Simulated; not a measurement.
# Tb2N2Te2, a composed functional: a self-consistent calculation at fixed positions

Program: an electronic-structure code (development build), plane waves with its own PAW datasets. The cell is a known structure type with other elements put in, at an estimated volume. It was generated, and needn't be a real material.

## Input

Lengths are in Å, energies in eV and positions fractional. Keys for the starting density, mixing and convergence are left out.

```yaml
crystal:
  lattice:
    - [3.986691, 0.0, 0.0]
    - [0.0, 3.986691, 0.0]
    - [0.0, 0.0, 7.62874]
  atoms:
    - { symbol: Tb, position: [0.5, 0.0, 0.155], spin: 6.0 }
    - { symbol: Tb, position: [0.0, 0.5, 0.845], spin: 6.0 }
    - { symbol: "N", position: [0.0, 0.0, 0.0] }
    - { symbol: "N", position: [0.5, 0.5, 0.0] }
    - { symbol: Te, position: [0.5, 0.0, 0.631] }
    - { symbol: Te, position: [0.0, 0.5, 0.369] }
kpoints:
  mp_grid: { grid: [5, 5, 3], shift: [0, 0, 0] }
magnetization:
  spin_polarized: true
scf:
  occupations: { method: fermi_dirac }
hamiltonian:
  pseudopotentials: { kind: paw }
  xc: { preset: r2scan0, exx: 0.188 }
basis:
  ecutwfc: 500
```

## Result

- Free energy: -34672.8683 eV per cell, -5778.8114 eV per atom (its zero depends on the PAW datasets)
- Energy extrapolated to zero smearing: -34672.8512 eV per cell
- Valence electrons: 80
- k-points at the start of the run: 12
- Spin: collinear
- Total spin moment of the cell: about 11.9 μB

Electrons near each atom are the smooth valence density's integral over a sphere (radii in Å: Tb 1.40, N 1.02, Te 1.40). The spheres may overlap, only waves up to 11 Å⁻¹ are summed, and the values aren't ionic charges. The spin moments are the program's own, from other spheres that don't overlap.

| Atom | Electrons | Spin moment, μB |
|---|---|---|
| Tb 1 | 16.79 | 6.10 |
| Tb 2 | 16.79 | 6.10 |
| N 3 | 4.80 | 0.40 |
| N 4 | 4.80 | 0.40 |
| Te 5 | 14.06 | -0.49 |
| Te 6 | 14.06 | -0.49 |

Long-wave Fourier components of the smooth valence density, as its integral over the cell times exp(-iG·r), in electrons:

| h k l | d, Å | Re | Im |
|---|---|---|---|
| 0 0 1 | 7.629 | 9.19 | 0.00 |
| 0 0 2 | 3.814 | -3.40 | 0.00 |
| 0 1 1 | 3.533 | 0.00 | -5.55 |
| 0 1 -1 | 3.533 | 0.00 | 5.55 |
| 1 0 1 | 3.533 | 0.00 | 5.55 |
| 1 0 -1 | 3.533 | 0.00 | -5.55 |
| 1 1 0 | 2.819 | -32.7 | 0.00 |
| 1 -1 0 | 2.819 | -32.7 | 0.00 |
| 0 1 2 | 2.756 | 0.00 | -37.2 |
| 0 1 -2 | 2.756 | 0.00 | 37.2 |
| 1 0 2 | 2.756 | 0.00 | 37.2 |
| 1 0 -2 | 2.756 | 0.00 | -37.2 |
| 1 1 1 | 2.644 | 5.93 | 0.00 |
| 1 1 -1 | 2.644 | 5.93 | 0.00 |

This state isn't known to be the ground state. A hybrid can settle in a wrong state on a partly filled d or f shell, so these values are doubtful.
